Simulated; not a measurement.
# SrSe, PBE: a self-consistent calculation at fixed positions

Program: an electronic-structure code (development build), plane waves with its own PAW datasets. The cell matches entry 9008729 of the Crystallography Open Database, at 1.013 times its volume per atom.

## Input

Lengths are in Å, energies in eV and positions fractional. Keys for the starting density, mixing and convergence are left out.

```yaml
crystal:
  lattice:
    - [0.0, 3.128407, 3.128407]
    - [3.128407, 0.0, 3.128407]
    - [3.128407, 3.128407, 0.0]
  atoms:
    - { symbol: Sr, position: [0.0, 0.0, 0.0] }
    - { symbol: Se, position: [0.5, 0.5, 0.5] }
kpoints:
  mp_grid: { grid: [5, 5, 5], shift: [0.0, 0.0, 0.0] }
magnetization:
  spin_polarized: false
scf:
  occupations: { method: fermi_dirac }
  lower_state_search: "off"
hamiltonian:
  pseudopotentials: { kind: paw }
  xc: pbe
basis:
  ecutwfc: 420
```

## Result

- Free energy: -9017.4393 eV per cell, -4508.7197 eV per atom (its zero depends on the PAW datasets)
- Energy extrapolated to zero smearing: -9017.4393 eV per cell
- Valence electrons: 26
- k-points at the start of the run: 10
- Spin: not polarised

Electrons near each atom are the smooth valence density's integral over a sphere (radii in Å: Sr 1.40, Se 1.40). The spheres may overlap, only waves up to 11 Å⁻¹ are summed, and the values aren't ionic charges.

| Atom | Electrons |
|---|---|
| Sr 1 | 8.04 |
| Se 2 | 15.09 |

Long-wave Fourier components of the smooth valence density, as its integral over the cell times exp(-iG·r), in electrons:

| h k l | d, Å | Re | Im |
|---|---|---|---|
| 0 0 1 | 3.612 | -6.63 | 0.00 |
| 0 1 0 | 3.612 | -6.63 | 0.00 |
| 1 0 0 | 3.612 | -6.63 | 0.00 |
| 1 1 1 | 3.612 | -6.63 | 0.00 |
| 0 1 1 | 3.128 | 16.1 | 0.00 |
| 1 0 1 | 3.128 | 16.1 | 0.00 |
| 1 1 0 | 3.128 | 16.1 | 0.00 |
| 0 1 -1 | 2.212 | 11.4 | 0.00 |
| 1 0 -1 | 2.212 | 11.4 | 0.00 |
| 1 1 2 | 2.212 | 11.4 | 0.00 |
| 1 2 1 | 2.212 | 11.4 | 0.00 |
| 1 -1 0 | 2.212 | 11.4 | 0.00 |
| 2 1 1 | 2.212 | 11.4 | 0.00 |
| 0 1 2 | 1.887 | -5.25 | 0.00 |

This state isn't known to be the ground state.
